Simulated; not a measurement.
# Te2Cr2, PBE: a self-consistent calculation at fixed positions

Program: an electronic-structure code (development build), plane waves with its own PAW datasets. The cell is a crystal's, with a point defect. It was generated, and needn't be a real material.

## Input

Lengths are in Å, energies in eV and positions fractional. Keys for the starting density, mixing and convergence are left out.

```yaml
crystal:
  lattice:
    - [3.930624, -0.009257, 0.000711]
    - [-1.973328, 3.40792, 0.004032]
    - [0.001109, 0.007903, 6.227074]
  atoms:
    - { symbol: Te, position: [0.004902, 0.989475, 0.994256] }
    - { symbol: Cr, position: [0.983047, 0.980787, 0.497488] }
    - { symbol: Cr, position: [0.37093, 0.690559, 0.269333] }
    - { symbol: Te, position: [0.671767, 0.32533, 0.745814] }
kpoints:
  mp_grid: { grid: [5, 5, 3], shift: [0.0, 0.5, 0.5] }
magnetization:
  spin_polarized: false
scf:
  occupations: { method: fermi_dirac }
  lower_state_search: "off"
hamiltonian:
  pseudopotentials: { kind: paw }
  xc: pbe
basis:
  ecutwfc: 420
```

## Result

- Free energy: -20710.2239 eV per cell, -5177.5560 eV per atom (its zero depends on the PAW datasets)
- Energy extrapolated to zero smearing: -20710.1118 eV per cell
- Valence electrons: 60
- k-points at the start of the run: 38
- Spin: not polarised

Electrons near each atom are the smooth valence density's integral over a sphere (radii in Å: Te 1.40, Cr 1.40). The spheres may overlap, only waves up to 11 Å⁻¹ are summed, and the values aren't ionic charges.

| Atom | Electrons |
|---|---|
| Te 1 | 14.28 |
| Cr 2 | 13.24 |
| Cr 3 | 13.10 |
| Te 4 | 14.32 |

Long-wave Fourier components of the smooth valence density, as its integral over the cell times exp(-iG·r), in electrons:

| h k l | d, Å | Re | Im |
|---|---|---|---|
| 0 0 1 | 6.227 | -0.71 | 1.57 |
| 1 -1 0 | 3.411 | 10.2 | -0.49 |
| 0 1 0 | 3.403 | 12.0 | 2.11 |
| 1 0 0 | 3.397 | 8.50 | 2.60 |
| 0 0 2 | 3.114 | 0.32 | 2.79 |
| 1 -1 -1 | 2.993 | -15.5 | -0.37 |
| 1 -1 1 | 2.990 | 16.6 | -2.83 |
| 0 1 1 | 2.990 | 17.5 | -2.07 |
| 1 0 1 | 2.984 | -13.9 | 1.47 |
| 0 1 -1 | 2.983 | -16.3 | -0.63 |
| 1 0 -1 | 2.980 | 15.7 | -2.86 |
| 1 -1 -2 | 2.301 | 23.7 | -1.79 |
| 0 1 2 | 2.300 | 18.5 | 1.20 |
| 1 -1 2 | 2.298 | 19.9 | -1.35 |

This state isn't known to be the ground state.
